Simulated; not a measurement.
# Rb4Ag2S8Ta2, PBE: a self-consistent calculation at fixed positions

Program: an electronic-structure code (development build), plane waves with its own PAW datasets. The cell is a slab in vacuum. It was generated, and needn't be a real material.

## Input

Lengths are in Å, energies in eV and positions fractional. Keys for the starting density, mixing and convergence are left out.

```yaml
crystal:
  lattice:
    - [6.004565, 0.0, 0.0]
    - [3.403407, 11.87425, 0.0]
    - [0.0, 0.0, 16.377726]
  atoms:
    - { symbol: Rb, position: [0.394724, 0.107321, 0.046803] }
    - { symbol: Rb, position: [0.752352, 0.397624, 0.044082] }
    - { symbol: Rb, position: [0.258519, 0.900117, 0.25686] }
    - { symbol: Rb, position: [0.894687, 0.625988, 0.256747] }
    - { symbol: Ag, position: [0.070516, 0.757685, 0.038905] }
    - { symbol: Ag, position: [0.545305, 0.263682, 0.251678] }
    - { symbol: S, position: [0.897996, 0.149029, 0.167874] }
    - { symbol: S, position: [0.307324, 0.154851, 0.334426] }
    - { symbol: S, position: [0.780688, 0.388607, 0.340472] }
    - { symbol: S, position: [0.213706, 0.37253, 0.168785] }
    - { symbol: S, position: [0.727803, 0.865087, 0.120875] }
    - { symbol: S, position: [0.784259, 0.882576, 0.373908] }
    - { symbol: S, position: [0.328976, 0.663836, 0.375007] }
    - { symbol: S, position: [0.419591, 0.641076, 0.123381] }
    - { symbol: Ta, position: [0.574008, 0.757813, 0.04401] }
    - { symbol: Ta, position: [0.058498, 0.26635, 0.250197] }
kpoints:
  mp_grid: { grid: [3, 2, 1], shift: [0.0, 0.5, 0.0] }
magnetization:
  spin_polarized: false
scf:
  occupations: { method: fermi_dirac }
  lower_state_search: "off"
hamiltonian:
  pseudopotentials: { kind: paw }
  xc: pbe
basis:
  ecutwfc: 420
```

## Result

- Free energy: -55335.6483 eV per cell, -3458.4780 eV per atom (its zero depends on the PAW datasets)
- Energy extrapolated to zero smearing: -55335.4177 eV per cell
- Valence electrons: 148
- k-points at the start of the run: 3
- Spin: not polarised

Electrons near each atom are the smooth valence density's integral over a sphere (radii in Å: Rb 1.40, Ag 1.40, S 1.32, Ta 1.40). The spheres may overlap, only waves up to 11 Å⁻¹ are summed, and the values aren't ionic charges.

| Atom | Electrons |
|---|---|
| Rb 1 | 7.43 |
| Rb 2 | 7.44 |
| Rb 3 | 7.45 |
| Rb 4 | 7.45 |
| Ag 5 | 18.00 |
| Ag 6 | 18.06 |
| S 7 | 5.35 |
| S 8 | 5.39 |
| S 9 | 5.18 |
| S 10 | 5.48 |
| S 11 | 5.44 |
| S 12 | 4.86 |
| S 13 | 4.86 |
| S 14 | 5.32 |
| Ta 15 | 11.18 |
| Ta 16 | 11.47 |

Long-wave Fourier components of the smooth valence density, as the integral over the cell of the density times exp(-iG·r), in electrons:

| h k l | d, Å | Re | Im |
|---|---|---|---|
| 0 0 1 | 16.378 | 45.2 | -98.4 |
| 0 1 0 | 11.874 | -0.91 | 1.36 |
| 0 1 1 | 9.613 | -16.3 | 21.6 |
| 0 1 -1 | 9.613 | 18.2 | 17.7 |
| 0 0 2 | 8.189 | -16.5 | -21.1 |
| 0 1 2 | 6.741 | 11.7 | 43.5 |
| 0 1 -2 | 6.741 | -4.88 | 44.1 |
| 0 2 0 | 5.937 | -54.8 | 8.38 |
| 1 1 0 | 5.865 | -0.72 | 2.63 |
| 1 0 0 | 5.772 | -2.48 | -0.29 |
| 0 2 1 | 5.582 | -16.9 | 36.8 |
| 0 2 -1 | 5.582 | -28.6 | -33.0 |
| 1 1 1 | 5.522 | 1.33 | 3.06 |
| 1 1 -1 | 5.522 | -1.03 | -0.20 |

This state isn't known to be the ground state.
